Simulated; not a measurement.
# RbHgN3O6, r2SCAN: a self-consistent calculation at fixed positions

Program: an electronic-structure code (development build), plane waves with its own PAW datasets. The cell matches entry 1010349 of the Crystallography Open Database, at 0.984 times its volume per atom.

## Input

Lengths are in Å, energies in eV and positions fractional. Keys for the starting density, mixing and convergence are left out.

```yaml
crystal:
  lattice:
    - [5.420647, 0.0, 0.0]
    - [0.0, 5.420647, 0.0]
    - [0.0, 0.0, 5.420647]
  atoms:
    - { symbol: Rb, position: [0.0, 0.0, 0.0] }
    - { symbol: Hg, position: [0.5, 0.5, 0.5] }
    - { symbol: "N", position: [0.0, 0.5, 0.5] }
    - { symbol: "N", position: [0.5, 0.0, 0.5] }
    - { symbol: "N", position: [0.5, 0.5, 0.0] }
    - { symbol: O, position: [0.0, 0.24, 0.5] }
    - { symbol: O, position: [0.0, 0.76, 0.5] }
    - { symbol: O, position: [0.5, 0.0, 0.24] }
    - { symbol: O, position: [0.5, 0.0, 0.76] }
    - { symbol: O, position: [0.24, 0.5, 0.0] }
    - { symbol: O, position: [0.76, 0.5, 0.0] }
kpoints:
  mp_grid: { grid: [4, 4, 4], shift: [0.5, 0.5, 0.5] }
magnetization:
  spin_polarized: false
scf:
  occupations: { method: fermi_dirac }
  lower_state_search: "off"
hamiltonian:
  pseudopotentials: { kind: paw }
  xc: r2scan
basis:
  ecutwfc: 500
```

## Result

- Free energy: -21646.6666 eV per cell, -1967.8788 eV per atom (its zero depends on the PAW datasets)
- Energy extrapolated to zero smearing: -21646.4136 eV per cell
- Valence electrons: 80
- k-points at the start of the run: 4
- Spin: not polarised

Electrons near each atom are the smooth valence density's integral over a sphere (radii in Å: Rb 1.40, Hg 1.40, N 1.02, O 0.95). The spheres may overlap, only waves up to 11 Å⁻¹ are summed, and the values aren't ionic charges.

| Atom | Electrons |
|---|---|
| Rb 1 | 7.47 |
| Hg 2 | 18.48 |
| N 3 | 5.02 |
| N 4 | 5.02 |
| N 5 | 5.02 |
| O 6 | 5.55 |
| O 7 | 5.55 |
| O 8 | 5.55 |
| O 9 | 5.55 |
| O 10 | 5.55 |
| O 11 | 5.55 |

Long-wave Fourier components of the smooth valence density, as its integral over the cell times exp(-iG·r), in electrons:

| h k l | d, Å | Re | Im |
|---|---|---|---|
| 0 0 1 | 5.421 | -13.8 | 0.00 |
| 0 1 0 | 5.421 | -13.8 | 0.00 |
| 1 0 0 | 5.421 | -13.8 | 0.00 |
| 0 1 1 | 3.833 | 6.76 | 0.00 |
| 0 1 -1 | 3.833 | 6.76 | 0.00 |
| 1 0 1 | 3.833 | 6.76 | 0.00 |
| 1 0 -1 | 3.833 | 6.76 | 0.00 |
| 1 1 0 | 3.833 | 6.76 | 0.00 |
| 1 -1 0 | 3.833 | 6.76 | 0.00 |
| 1 1 1 | 3.130 | -0.71 | 0.00 |
| 1 1 -1 | 3.130 | -0.71 | 0.00 |
| 1 -1 1 | 3.130 | -0.71 | 0.00 |
| 1 -1 -1 | 3.130 | -0.71 | 0.00 |
| 0 0 2 | 2.710 | 31.2 | 0.00 |

This state isn't known to be the ground state.
